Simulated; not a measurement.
# Cd2CaYb2, PBE +U with spin-orbit coupling: a self-consistent calculation at fixed positions

Program: an electronic-structure code (development build), plane waves with its own PAW datasets. The cell is a known structure type with other elements put in, at an estimated volume. It was generated, and needn't be a real material.

## Input

Lengths are in Å, energies in eV and positions fractional. Keys for the starting density, mixing and convergence are left out.

```yaml
crystal:
  lattice:
    - [2.233507, 3.868547, 0.0]
    - [-2.233507, 3.868547, 0.0]
    - [0.0, 0.0, 7.343365]
  atoms:
    - { symbol: Cd, position: [0.3333, 0.3334, 0.6369] }
    - { symbol: Cd, position: [0.6667, 0.6666, 0.3631] }
    - { symbol: Ca, position: [0.0, 0.0, 0.0] }
    - { symbol: Yb, position: [0.3333, 0.3334, 0.2405] }
    - { symbol: Yb, position: [0.6667, 0.6666, 0.7595] }
kpoints:
  mp_grid: { grid: [5, 5, 3], shift: [0.0, 0.0, 0.5] }
magnetization:
  noncollinear: true
  spin_orbit: true
scf:
  occupations: { method: fermi_dirac, width: 0.0861 }
hamiltonian:
  pseudopotentials: { kind: paw_fr }
  xc: pbe
  hubbard:
    projectors: all-electron-ortho-atomic
    sites: [{ species: Cd, l: d, u_eff: 2.99 }]
basis:
  ecutwfc: 420
```

## Result

- Free energy: -45949.7673 eV per cell, -9189.9535 eV per atom (its zero depends on the PAW datasets)
- Energy extrapolated to zero smearing: -45949.6614 eV per cell
- Valence electrons: 98
- k-points at the start of the run: 24
- Spin: spinor wavefunctions, with every site's spin moment under 0.01 μB

Electrons near each atom are the smooth valence density's integral over a sphere (radii in Å: Cd 1.40, Ca 1.40, Yb 1.40). The spheres may overlap, only waves up to 11 Å⁻¹ are summed, and the values aren't ionic charges.

| Atom | Electrons |
|---|---|
| Cd 1 | 19.00 |
| Cd 2 | 19.00 |
| Ca 3 | 8.60 |
| Yb 4 | 22.23 |
| Yb 5 | 22.23 |

Eigenvalues of the Hubbard occupation matrices (spin and orbital together):

- Cd 1 4d: 0.99 0.99 0.99 0.99 0.99 0.99 0.99 0.99 0.99 0.99
- Cd 2 4d: 0.99 0.99 0.99 0.99 0.99 0.99 0.99 0.99 0.99 0.99

Long-wave Fourier components of the smooth valence density, as its integral over the cell times exp(-iG·r), in electrons:

| h k l | d, Å | Re | Im |
|---|---|---|---|
| 0 0 1 | 7.343 | -12.8 | 0.00 |
| 0 1 0 | 3.869 | -27.4 | 0.00 |
| 1 0 0 | 3.869 | -27.4 | 0.00 |
| 1 1 0 | 3.869 | -27.4 | 0.00 |
| 0 0 2 | 3.672 | -34.1 | 0.00 |
| 0 1 1 | 3.423 | 3.32 | 0.00 |
| 0 1 -1 | 3.423 | 25.8 | 0.00 |
| 1 0 1 | 3.423 | 3.30 | 0.00 |
| 1 0 -1 | 3.423 | 25.8 | 0.00 |
| 1 1 1 | 3.423 | 25.8 | 0.00 |
| 1 1 -1 | 3.423 | 3.30 | 0.00 |
| 0 1 2 | 2.663 | -2.09 | 0.00 |
| 0 1 -2 | 2.663 | 46.0 | 0.00 |
| 1 0 2 | 2.663 | -2.12 | 0.00 |

This state isn't known to be the ground state.
